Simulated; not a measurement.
# Pd5I2Al, r2SCANh: a self-consistent calculation at fixed positions

Program: an electronic-structure code (development build), plane waves with its own PAW datasets. The cell is strained, with displaced atoms. It was generated, and needn't be a real material.

## Input

Lengths are in Å, energies in eV and positions fractional. Keys for the starting density, mixing and convergence are left out.

```yaml
crystal:
  lattice:
    - [0.109688, 3.923806, -0.036714]
    - [3.934155, 0.109688, 0.018617]
    - [1.976989, 2.105358, -9.31804]
  atoms:
    - { symbol: Pd, position: [7.4e-05, 0.987607, 0.988142] }
    - { symbol: I, position: [0.237424, 0.141645, 0.619482] }
    - { symbol: I, position: [0.786512, 0.776119, 0.364128] }
    - { symbol: Pd, position: [0.642668, 0.082104, 0.847682] }
    - { symbol: Pd, position: [0.167392, 0.63653, 0.815424] }
    - { symbol: Pd, position: [0.437299, 0.94113, 0.17501] }
    - { symbol: Pd, position: [0.854505, 0.438021, 0.205058] }
    - { symbol: Al, position: [0.482012, 0.530747, 0.016546] }
kpoints:
  mp_grid: { grid: [4, 4, 1], shift: [0, 0, 0] }
magnetization:
  spin_polarized: false
scf:
  occupations: { method: fermi_dirac }
hamiltonian:
  pseudopotentials: { kind: paw }
  xc: r2scanh
basis:
  ecutwfc: 500
```

## Result

The hybrid ran on the mesh above. Its free energy and density were then corrected to a 5×5×2 mesh, by adding the change that an r2SCAN run showed between the two meshes.

- Free energy: -50521.7663 eV per cell, -6315.2208 eV per atom (its zero depends on the PAW datasets)
- Valence electrons: 127
- k-points at the start of the run: 10
- Spin: not polarised

Electrons near each atom are the smooth valence density's integral over a sphere (radii in Å: Pd 1.40, I 1.40, Al 1.40). The spheres may overlap, only waves up to 11 Å⁻¹ are summed, and the values aren't ionic charges.

| Atom | Electrons |
|---|---|
| Pd 1 | 18.12 |
| I 2 | 15.22 |
| I 3 | 15.49 |
| Pd 4 | 17.90 |
| Pd 5 | 17.72 |
| Pd 6 | 17.77 |
| Pd 7 | 17.90 |
| Al 8 | 2.60 |

Long-wave Fourier components of the smooth valence density, as its integral over the cell times exp(-iG·r), in electrons:

| h k l | d, Å | Re | Im |
|---|---|---|---|
| 0 0 1 | 9.307 | 26.7 | -2.10 |
| 0 0 2 | 4.654 | -21.1 | 6.65 |
| 0 1 0 | 3.853 | 25.2 | 7.21 |
| 1 0 1 | 3.850 | 29.4 | 5.19 |
| 0 1 1 | 3.837 | 22.0 | 8.56 |
| 1 0 0 | 3.820 | 10.2 | 3.96 |
| 1 0 2 | 3.342 | -11.1 | 2.33 |
| 0 1 -1 | 3.335 | 1.04 | -5.24 |
| 0 1 2 | 3.304 | -2.39 | -6.06 |
| 1 0 -1 | 3.285 | -18.2 | 0.77 |
| 0 0 3 | 3.103 | -16.2 | 14.0 |
| 1 1 1 | 2.856 | -10.4 | 22.1 |
| 1 1 2 | 2.735 | -22.4 | 11.2 |
| 1 0 3 | 2.725 | 20.5 | 1.18 |

This state isn't known to be the ground state.
